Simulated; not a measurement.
# Pt4Si4Tm2, r2SCAN: a self-consistent calculation at fixed positions

Program: an electronic-structure code (development build), plane waves with its own PAW datasets. The cell matches entry 1538202 of the Crystallography Open Database, at 1.024 times its volume per atom.

## Input

Lengths are in Å, energies in eV and positions fractional. Keys for the starting density, mixing and convergence are left out.

```yaml
crystal:
  lattice:
    - [0.0, 0.0, 9.93578959]
    - [4.15154377, 0.0, 0.0]
    - [0.0, 4.15154377, 0.0]
  atoms:
    - { symbol: Pt, position: [0.25, 0.0, 0.5] }
    - { symbol: Pt, position: [0.75, 0.5, 0.0] }
    - { symbol: Pt, position: [0.25, 0.5, 0.0] }
    - { symbol: Pt, position: [0.75, 0.0, 0.5] }
    - { symbol: Si, position: [0.37, 0.0, 0.0] }
    - { symbol: Si, position: [0.87, 0.5, 0.5] }
    - { symbol: Si, position: [0.13, 0.5, 0.5] }
    - { symbol: Si, position: [0.63, 0.0, 0.0] }
    - { symbol: Tm, position: [0.0, 0.0, 0.0] }
    - { symbol: Tm, position: [0.5, 0.5, 0.5] }
kpoints:
  mp_grid: { grid: [2, 4, 4], shift: [0.5, 0.0, 0.0] }
magnetization:
  spin_polarized: true
scf:
  occupations: { method: fermi_dirac }
hamiltonian:
  pseudopotentials: { kind: paw }
  xc: r2scan
basis:
  ecutwfc: 500
```

## Result

- Free energy: -78559.1064 eV per cell, -7855.9106 eV per atom (its zero depends on the PAW datasets)
- Energy extrapolated to zero smearing: -78558.9355 eV per cell
- Valence electrons: 134
- k-points at the start of the run: 16 (the crystal's symmetry wasn't imposed)
- Spin: collinear
- Total spin moment of the cell: about 0.0 μB

Electrons near each atom are the smooth valence density's integral over a sphere (radii in Å: Pt 1.40, Si 1.40, Tm 1.40). The spheres may overlap, only waves up to 11 Å⁻¹ are summed, and the values aren't ionic charges. The spin moments are the program's own, from other spheres that don't overlap.

| Atom | Electrons | Spin moment, μB |
|---|---|---|
| Pt 1 | 17.39 | 0.00 |
| Pt 2 | 17.39 | 0.00 |
| Pt 3 | 17.39 | 0.00 |
| Pt 4 | 17.39 | 0.00 |
| Si 5 | 3.92 | 0.00 |
| Si 6 | 3.92 | 0.00 |
| Si 7 | 3.92 | 0.00 |
| Si 8 | 3.92 | 0.00 |
| Tm 9 | 20.75 | -1.56 |
| Tm 10 | 20.75 | 1.56 |

Long-wave Fourier components of the smooth valence density, as its integral over the cell times exp(-iG·r), in electrons:

| h k l | d, Å | Re | Im |
|---|---|---|---|
| 2 0 0 | 4.968 | -20.9 | 0.00 |
| 1 0 1 | 3.831 | 30.4 | 0.00 |
| 1 0 -1 | 3.831 | 30.4 | 0.00 |
| 1 1 0 | 3.831 | 30.4 | 0.00 |
| 1 -1 0 | 3.831 | 30.4 | 0.00 |
| 0 1 1 | 2.936 | -7.85 | 0.00 |
| 0 1 -1 | 2.936 | -7.85 | 0.00 |
| 3 0 1 | 2.589 | 30.4 | 0.00 |
| 3 0 -1 | 2.589 | 30.5 | 0.00 |
| 3 1 0 | 2.589 | 30.5 | 0.00 |
| 3 -1 0 | 2.589 | 30.4 | 0.00 |
| 2 1 1 | 2.527 | 64.1 | 0.00 |
| 2 1 -1 | 2.527 | 64.2 | 0.00 |
| 2 -1 1 | 2.527 | 64.1 | 0.00 |

This state isn't known to be the ground state. An open f shell has many self-consistent states, and a run often ends in a higher one.
